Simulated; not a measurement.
# Cl8Sn4, r2SCAN: a self-consistent calculation at fixed positions

Program: an electronic-structure code (development build), plane waves with its own PAW datasets. The cell matches entry 2310517 of the Crystallography Open Database, at 1.011 times its volume per atom.

## Input

Lengths are in Å, energies in eV and positions fractional. Keys for the starting density, mixing and convergence are left out.

```yaml
crystal:
  lattice:
    - [7.82220908, 0.0, 0.0]
    - [0.0, 9.24150892, 0.0]
    - [0.0, 0.0, 4.44660416]
  atoms:
    - { symbol: Cl, position: [0.022, 0.845, 0.25] }
    - { symbol: Cl, position: [0.978, 0.155, 0.75] }
    - { symbol: Cl, position: [0.522, 0.655, 0.25] }
    - { symbol: Cl, position: [0.478, 0.345, 0.75] }
    - { symbol: Cl, position: [0.644, 0.075, 0.25] }
    - { symbol: Cl, position: [0.356, 0.925, 0.75] }
    - { symbol: Cl, position: [0.144, 0.425, 0.25] }
    - { symbol: Cl, position: [0.856, 0.575, 0.75] }
    - { symbol: Sn, position: [0.231, 0.074, 0.25] }
    - { symbol: Sn, position: [0.769, 0.926, 0.75] }
    - { symbol: Sn, position: [0.731, 0.426, 0.25] }
    - { symbol: Sn, position: [0.269, 0.574, 0.75] }
kpoints:
  mp_grid: { grid: [3, 2, 4], shift: [0.5, 0.0, 0.0] }
magnetization:
  spin_polarized: false
scf:
  occupations: { method: fermi_dirac }
  lower_state_search: "off"
hamiltonian:
  pseudopotentials: { kind: paw }
  xc: r2scan
basis:
  ecutwfc: 500
```

## Result

- Free energy: -32836.3343 eV per cell, -2736.3612 eV per atom (its zero depends on the PAW datasets)
- Energy extrapolated to zero smearing: -32836.3343 eV per cell
- Valence electrons: 112
- k-points at the start of the run: 12
- Spin: not polarised

Electrons near each atom are the smooth valence density's integral over a sphere (radii in Å: Cl 1.28, Sn 1.40). The spheres may overlap, only waves up to 11 Å⁻¹ are summed, and the values aren't ionic charges.

| Atom | Electrons |
|---|---|
| Cl 1 | 6.20 |
| Cl 2 | 6.20 |
| Cl 3 | 6.20 |
| Cl 4 | 6.20 |
| Cl 5 | 6.21 |
| Cl 6 | 6.21 |
| Cl 7 | 6.21 |
| Cl 8 | 6.21 |
| Sn 9 | 11.87 |
| Sn 10 | 11.87 |
| Sn 11 | 11.87 |
| Sn 12 | 11.87 |

Long-wave Fourier components of the smooth valence density, as its integral over the cell times exp(-iG·r), in electrons:

| h k l | d, Å | Re | Im |
|---|---|---|---|
| 1 1 0 | 5.971 | 5.10 | 0.00 |
| 1 -1 0 | 5.971 | 5.10 | 0.00 |
| 0 2 0 | 4.621 | 29.8 | 0.00 |
| 0 1 1 | 4.007 | -10.6 | 0.00 |
| 0 1 -1 | 4.007 | 10.6 | 0.00 |
| 1 2 0 | 3.978 | -16.6 | 0.00 |
| 1 -2 0 | 3.978 | 16.6 | 0.00 |
| 2 0 0 | 3.911 | -24.0 | 0.00 |
| 2 1 0 | 3.602 | -7.55 | 0.00 |
| 2 -1 0 | 3.602 | 7.55 | 0.00 |
| 1 1 1 | 3.566 | -21.6 | 0.00 |
| 1 1 -1 | 3.566 | 21.6 | 0.00 |
| 1 -1 1 | 3.566 | -21.6 | 0.00 |
| 1 -1 -1 | 3.566 | 21.6 | 0.00 |

This state isn't known to be the ground state.
